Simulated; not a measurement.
# Ca3B3Mg3, PBE: a self-consistent calculation at fixed positions

Program: an electronic-structure code (development build), plane waves with its own PAW datasets. The cell is a known structure type with other elements put in, then strained and with its atoms displaced. It was generated, and needn't be a real material.

## Input

Lengths are in Å, energies in eV and positions fractional. Keys for the starting density, mixing and convergence are left out.

```yaml
crystal:
  lattice:
    - [3.19949, 5.543039, 0.158846]
    - [-3.463505, 5.695469, 0.088636]
    - [0.042698, 0.086893, 3.962052]
  atoms:
    - { symbol: Ca, position: [0.584541, 0.406125, 0.463053] }
    - { symbol: Ca, position: [0.427194, 0.001556, 0.460556] }
    - { symbol: Ca, position: [0.0457, 0.516173, 0.489869] }
    - { symbol: B, position: [0.335854, 0.327853, 0.032642] }
    - { symbol: B, position: [0.638844, 0.671858, 0.994026] }
    - { symbol: B, position: [0.0134, 0.992063, 0.488228] }
    - { symbol: Mg, position: [0.240013, 0.776456, 0.010255] }
    - { symbol: Mg, position: [0.748106, 0.985097, 0.029436] }
    - { symbol: Mg, position: [0.006245, 0.244251, 0.997973] }
kpoints:
  mp_grid: { grid: [3, 3, 5], shift: [0.5, 0.5, 0.0] }
magnetization:
  spin_polarized: false
scf:
  occupations: { method: fermi_dirac }
  lower_state_search: "off"
hamiltonian:
  pseudopotentials: { kind: paw }
  xc: pbe
basis:
  ecutwfc: 420
```

## Result

- Free energy: -11685.3783 eV per cell, -1298.3754 eV per atom (its zero depends on the PAW datasets)
- Energy extrapolated to zero smearing: -11685.2608 eV per cell
- Valence electrons: 69
- k-points at the start of the run: 23
- Spin: not polarised

Electrons near each atom are the smooth valence density's integral over a sphere (radii in Å: Ca 1.40, B 1.15, Mg 1.40). The spheres may overlap, only waves up to 11 Å⁻¹ are summed, and the values aren't ionic charges.

| Atom | Electrons |
|---|---|
| Ca 1 | 8.66 |
| Ca 2 | 8.75 |
| Ca 3 | 8.69 |
| B 4 | 2.59 |
| B 5 | 2.48 |
| B 6 | 2.51 |
| Mg 7 | 9.26 |
| Mg 8 | 9.17 |
| Mg 9 | 9.23 |

Long-wave Fourier components of the smooth valence density, as its integral over the cell times exp(-iG·r), in electrons:

| h k l | d, Å | Re | Im |
|---|---|---|---|
| 0 1 0 | 5.847 | 3.95 | -3.04 |
| 1 1 0 | 5.611 | 1.29 | -1.18 |
| 1 0 0 | 5.610 | 2.26 | -2.60 |
| 0 0 1 | 3.958 | 5.44 | -6.15 |
| 1 2 0 | 3.328 | -6.82 | 5.31 |
| 1 -1 0 | 3.328 | -9.91 | 5.98 |
| 1 1 1 | 3.305 | 9.83 | -1.08 |
| 1 0 1 | 3.300 | 9.28 | 3.21 |
| 0 1 1 | 3.283 | 10.1 | 1.85 |
| 0 1 -1 | 3.273 | 11.0 | 4.58 |
| 2 1 0 | 3.197 | -9.46 | -4.01 |
| 1 0 -1 | 3.173 | 8.31 | -1.36 |
| 1 1 -1 | 3.168 | 7.07 | -1.08 |
| 0 2 0 | 2.923 | 6.11 | 7.16 |

This state isn't known to be the ground state.
